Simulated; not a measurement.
# TeSc, r2SCAN: a self-consistent calculation at fixed positions

Program: an electronic-structure code (development build), plane waves with its own PAW datasets. The cell is a known structure type with other elements put in, at an estimated volume. It was generated, and needn't be a real material.

## Input

Lengths are in Å, energies in eV and positions fractional. Keys for the starting density, mixing and convergence are left out.

```yaml
crystal:
  lattice:
    - [0.0, 2.89886, 2.89886]
    - [2.89886, 0.0, 2.89886]
    - [2.89886, 2.89886, 0.0]
  atoms:
    - { symbol: Te, position: [0.0, 0.0, 0.0] }
    - { symbol: Sc, position: [0.5, 0.5, 0.5] }
kpoints:
  mp_grid: { grid: [5, 5, 5], shift: [0.0, 0.0, 0.0] }
magnetization:
  spin_polarized: false
scf:
  occupations: { method: fermi_dirac }
  lower_state_search: "off"
hamiltonian:
  pseudopotentials: { kind: paw }
  xc: r2scan
basis:
  ecutwfc: 500
```

## Result

- Free energy: -9137.9785 eV per cell, -4568.9893 eV per atom (its zero depends on the PAW datasets)
- Energy extrapolated to zero smearing: -9137.9535 eV per cell
- Valence electrons: 27
- k-points at the start of the run: 10
- Spin: not polarised

Electrons near each atom are the smooth valence density's integral over a sphere (radii in Å: Te 1.40, Sc 1.40). The spheres may overlap, only waves up to 11 Å⁻¹ are summed, and the values aren't ionic charges.

| Atom | Electrons |
|---|---|
| Te 1 | 14.37 |
| Sc 2 | 9.55 |

Long-wave Fourier components of the smooth valence density, as the integral over the cell of the density times exp(-iG·r), in electrons:

| h k l | d, Å | Re | Im |
|---|---|---|---|
| 0 0 1 | 3.347 | 3.45 | 0.00 |
| 0 1 0 | 3.347 | 3.45 | 0.00 |
| 1 0 0 | 3.347 | 3.45 | 0.00 |
| 1 1 1 | 3.347 | 3.45 | 0.00 |
| 0 1 1 | 2.899 | 15.2 | 0.00 |
| 1 0 1 | 2.899 | 15.2 | 0.00 |
| 1 1 0 | 2.899 | 15.2 | 0.00 |
| 0 1 -1 | 2.050 | 10.4 | 0.00 |
| 1 0 -1 | 2.050 | 10.4 | 0.00 |
| 1 1 2 | 2.050 | 10.4 | 0.00 |
| 1 2 1 | 2.050 | 10.4 | 0.00 |
| 1 -1 0 | 2.050 | 10.4 | 0.00 |
| 2 1 1 | 2.050 | 10.4 | 0.00 |
| 0 1 2 | 1.748 | 1.54 | 0.00 |

This state isn't known to be the ground state.
